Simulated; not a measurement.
# Rh2F6, r2SCAN: a self-consistent calculation at fixed positions

Program: an electronic-structure code (development build), plane waves with its own PAW datasets. The cell is a known structure type with other elements put in, at an estimated volume. It was generated, and needn't be a real material.

## Input

Lengths are in Å, energies in eV and positions fractional. Keys for the starting density, mixing and convergence are left out.

```yaml
crystal:
  lattice:
    - [3.93960705, 0.0, 0.0]
    - [0.0, 3.93960705, 0.0]
    - [0.0, 0.0, 7.87921409]
  atoms:
    - { symbol: Rh, position: [0.0, 0.0, 0.0], spin: 4.0 }
    - { symbol: Rh, position: [0.0, 0.0, 0.5], spin: 4.0 }
    - { symbol: F, position: [0.5, 0.0, 0.0] }
    - { symbol: F, position: [0.5, 0.0, 0.5] }
    - { symbol: F, position: [0.0, 0.5, 0.0] }
    - { symbol: F, position: [0.0, 0.5, 0.5] }
    - { symbol: F, position: [0.0, 0.0, 0.25] }
    - { symbol: F, position: [0.0, 0.0, 0.75] }
kpoints:
  mp_grid: { grid: [5, 5, 3], shift: [0.0, 0.0, 0.5] }
magnetization:
  spin_polarized: true
scf:
  occupations: { method: gaussian, width: 0.0252 }
hamiltonian:
  pseudopotentials: { kind: paw }
  xc: r2scan
basis:
  ecutwfc: 500
```

## Result

- Free energy: -17684.4154 eV per cell, -2210.5519 eV per atom (its zero depends on the PAW datasets)
- Energy extrapolated to zero smearing: -17684.4135 eV per cell
- Valence electrons: 76
- k-points at the start of the run: 12
- Spin: collinear
- Total spin moment of the cell: about -0.6 μB

Electrons near each atom are the smooth valence density's integral over a sphere (radii in Å: Rh 1.40, F 0.96). The spheres may overlap, only waves up to 11 Å⁻¹ are summed, and the values aren't ionic charges. The spin moments are the program's own, from other spheres that don't overlap.

| Atom | Electrons | Spin moment, μB |
|---|---|---|
| Rh 1 | 16.51 | -0.23 |
| Rh 2 | 16.51 | -0.23 |
| F 3 | 6.76 | -0.02 |
| F 4 | 6.76 | -0.02 |
| F 5 | 6.76 | -0.02 |
| F 6 | 6.76 | -0.02 |
| F 7 | 6.77 | 0.00 |
| F 8 | 6.77 | 0.00 |

Long-wave Fourier components of the smooth valence density, as the integral over the cell of the density times exp(-iG·r), in electrons:

| h k l | d, Å | Re | Im |
|---|---|---|---|
| 0 1 0 | 3.940 | 37.0 | 0.00 |
| 1 0 0 | 3.940 | 37.0 | 0.00 |
| 0 0 2 | 3.940 | 37.0 | 0.00 |
| 1 1 0 | 2.786 | 9.16 | 0.00 |
| 1 -1 0 | 2.786 | 9.16 | 0.00 |
| 0 1 2 | 2.786 | 9.15 | 0.00 |
| 0 1 -2 | 2.786 | 9.15 | 0.00 |
| 1 0 2 | 2.786 | 9.15 | 0.00 |
| 1 0 -2 | 2.786 | 9.15 | 0.00 |
| 1 1 2 | 2.275 | -11.0 | 0.00 |
| 1 1 -2 | 2.275 | -11.0 | 0.00 |
| 1 -1 2 | 2.275 | -11.0 | 0.00 |
| 1 -1 -2 | 2.275 | -11.0 | 0.00 |
| 0 2 0 | 1.970 | 36.6 | 0.00 |

This state isn't known to be the ground state.
